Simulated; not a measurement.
# P3AsNb4Zr4, PBE: a self-consistent calculation at fixed positions

Program: an electronic-structure code (development build), plane waves with its own PAW datasets. The cell is a crystal's, with a point defect. It was generated, and needn't be a real material.

## Input

Lengths are in Å, energies in eV and positions fractional. Keys for the starting density, mixing and convergence are left out.

```yaml
crystal:
  lattice:
    - [6.963617, -0.007673, 0.005376]
    - [-0.003978, 3.622471, 0.002397]
    - [0.006508, 0.005597, 8.454253]
  atoms:
    - { symbol: P, position: [0.265181, 0.248925, 0.649291] }
    - { symbol: P, position: [0.24162, 0.773448, 0.136766] }
    - { symbol: P, position: [0.746154, 0.233557, 0.849414] }
    - { symbol: As, position: [0.724342, 0.724234, 0.353683] }
    - { symbol: Nb, position: [0.144562, 0.248043, 0.937903] }
    - { symbol: Nb, position: [0.348853, 0.775281, 0.420018] }
    - { symbol: Nb, position: [0.641494, 0.274103, 0.556156] }
    - { symbol: Nb, position: [0.870498, 0.735468, 0.056297] }
    - { symbol: Zr, position: [0.026451, 0.237115, 0.32965] }
    - { symbol: Zr, position: [0.460156, 0.764143, 0.830248] }
    - { symbol: Zr, position: [0.544894, 0.248683, 0.164731] }
    - { symbol: Zr, position: [0.980907, 0.758657, 0.639048] }
kpoints:
  mp_grid: { grid: [3, 5, 2], shift: [0.5, 0.0, 0.0] }
magnetization:
  spin_polarized: false
scf:
  occupations: { method: fermi_dirac }
  lower_state_search: "off"
hamiltonian:
  pseudopotentials: { kind: paw }
  xc: pbe
basis:
  ecutwfc: 420
```

## Result

- Free energy: -42079.2216 eV per cell, -3506.6018 eV per atom (its zero depends on the PAW datasets)
- Energy extrapolated to zero smearing: -42079.1325 eV per cell
- Valence electrons: 130
- k-points at the start of the run: 16
- Spin: not polarised

Electrons near each atom are the smooth valence density's integral over a sphere (radii in Å: P 1.39, As 1.40, Nb 1.40, Zr 1.40). The spheres may overlap, only waves up to 11 Å⁻¹ are summed, and the values aren't ionic charges.

| Atom | Electrons |
|---|---|
| P 1 | 4.88 |
| P 2 | 4.94 |
| P 3 | 4.77 |
| As 4 | 14.66 |
| Nb 5 | 11.52 |
| Nb 6 | 11.48 |
| Nb 7 | 11.53 |
| Nb 8 | 11.46 |
| Zr 9 | 10.12 |
| Zr 10 | 10.12 |
| Zr 11 | 10.13 |
| Zr 12 | 10.06 |

Long-wave Fourier components of the smooth valence density, as its integral over the cell times exp(-iG·r), in electrons:

| h k l | d, Å | Re | Im |
|---|---|---|---|
| 0 0 1 | 8.454 | -6.54 | -9.71 |
| 1 0 0 | 6.964 | -0.95 | 8.16 |
| 1 0 1 | 5.379 | 14.6 | -5.74 |
| 1 0 -1 | 5.371 | -2.09 | -6.89 |
| 0 0 2 | 4.227 | 5.95 | 9.51 |
| 0 1 0 | 3.623 | -0.05 | 8.48 |
| 1 0 2 | 3.616 | 9.41 | -4.30 |
| 1 0 -2 | 3.611 | -1.57 | 2.49 |
| 2 0 0 | 3.482 | 1.29 | -4.48 |
| 0 1 1 | 3.331 | 3.54 | -4.82 |
| 0 1 -1 | 3.328 | -2.19 | -6.63 |
| 2 0 1 | 3.221 | 4.09 | 8.27 |
| 2 0 -1 | 3.218 | 5.33 | -3.64 |
| 1 -1 0 | 3.216 | 6.37 | -3.94 |

This state isn't known to be the ground state.
